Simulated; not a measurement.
# N3KHf, B3LYP5: a self-consistent calculation at fixed positions

Program: an electronic-structure code (development build), plane waves with its own PAW datasets. The cell is a known structure type with other elements put in, at an estimated volume. It was generated, and needn't be a real material.

## Input

Lengths are in Å, energies in eV and positions fractional. Keys for the starting density, mixing and convergence are left out.

```yaml
crystal:
  lattice:
    - [4.150109, 0.0, 0.0]
    - [0.0, 4.150109, 0.0]
    - [0.0, 0.0, 4.150109]
  atoms:
    - { symbol: "N", position: [0.5, 0.0, 0.0] }
    - { symbol: "N", position: [0.0, 0.5, 0.0] }
    - { symbol: "N", position: [0.0, 0.0, 0.5] }
    - { symbol: K, position: [0.5, 0.5, 0.5] }
    - { symbol: Hf, position: [0.0, 0.0, 0.0] }
kpoints:
  mp_grid: { grid: [3, 3, 3], shift: [0, 0, 0] }
magnetization:
  spin_polarized: false
scf:
  occupations: { method: fermi_dirac }
hamiltonian:
  pseudopotentials: { kind: paw }
  xc: b3lyp5
basis:
  ecutwfc: 420
```

## Result

The hybrid ran on the mesh above. Its free energy and density were then corrected to a 4×4×4 mesh, by adding the change that a BLYP run showed between the two meshes.

- Free energy: -18418.7714 eV per cell, -3683.7543 eV per atom (its zero depends on the PAW datasets)
- Valence electrons: 50
- k-points at the start of the run: 4
- Spin: not polarised

Electrons near each atom are the smooth valence density's integral over a sphere (radii in Å: N 1.02, K 1.40, Hf 1.40). The spheres may overlap, only waves up to 11 Å⁻¹ are summed, and the values aren't ionic charges.

| Atom | Electrons |
|---|---|
| N 1 | 4.69 |
| N 2 | 4.69 |
| N 3 | 4.69 |
| K 4 | 7.92 |
| Hf 5 | 24.76 |

Long-wave Fourier components of the smooth valence density, as its integral over the cell times exp(-iG·r), in electrons:

| h k l | d, Å | Re | Im |
|---|---|---|---|
| 0 0 1 | 4.150 | 18.3 | 0.00 |
| 0 1 0 | 4.150 | 18.3 | 0.00 |
| 1 0 0 | 4.150 | 18.3 | 0.00 |
| 0 1 1 | 2.935 | 18.8 | 0.00 |
| 0 1 -1 | 2.935 | 18.8 | 0.00 |
| 1 0 1 | 2.935 | 18.8 | 0.00 |
| 1 0 -1 | 2.935 | 18.8 | 0.00 |
| 1 1 0 | 2.935 | 18.8 | 0.00 |
| 1 -1 0 | 2.935 | 18.8 | 0.00 |
| 1 1 1 | 2.396 | 2.73 | 0.00 |
| 1 1 -1 | 2.396 | 2.73 | 0.00 |
| 1 -1 1 | 2.396 | 2.73 | 0.00 |
| 1 -1 -1 | 2.396 | 2.73 | 0.00 |
| 0 0 2 | 2.075 | 22.4 | 0.00 |

This state isn't known to be the ground state.
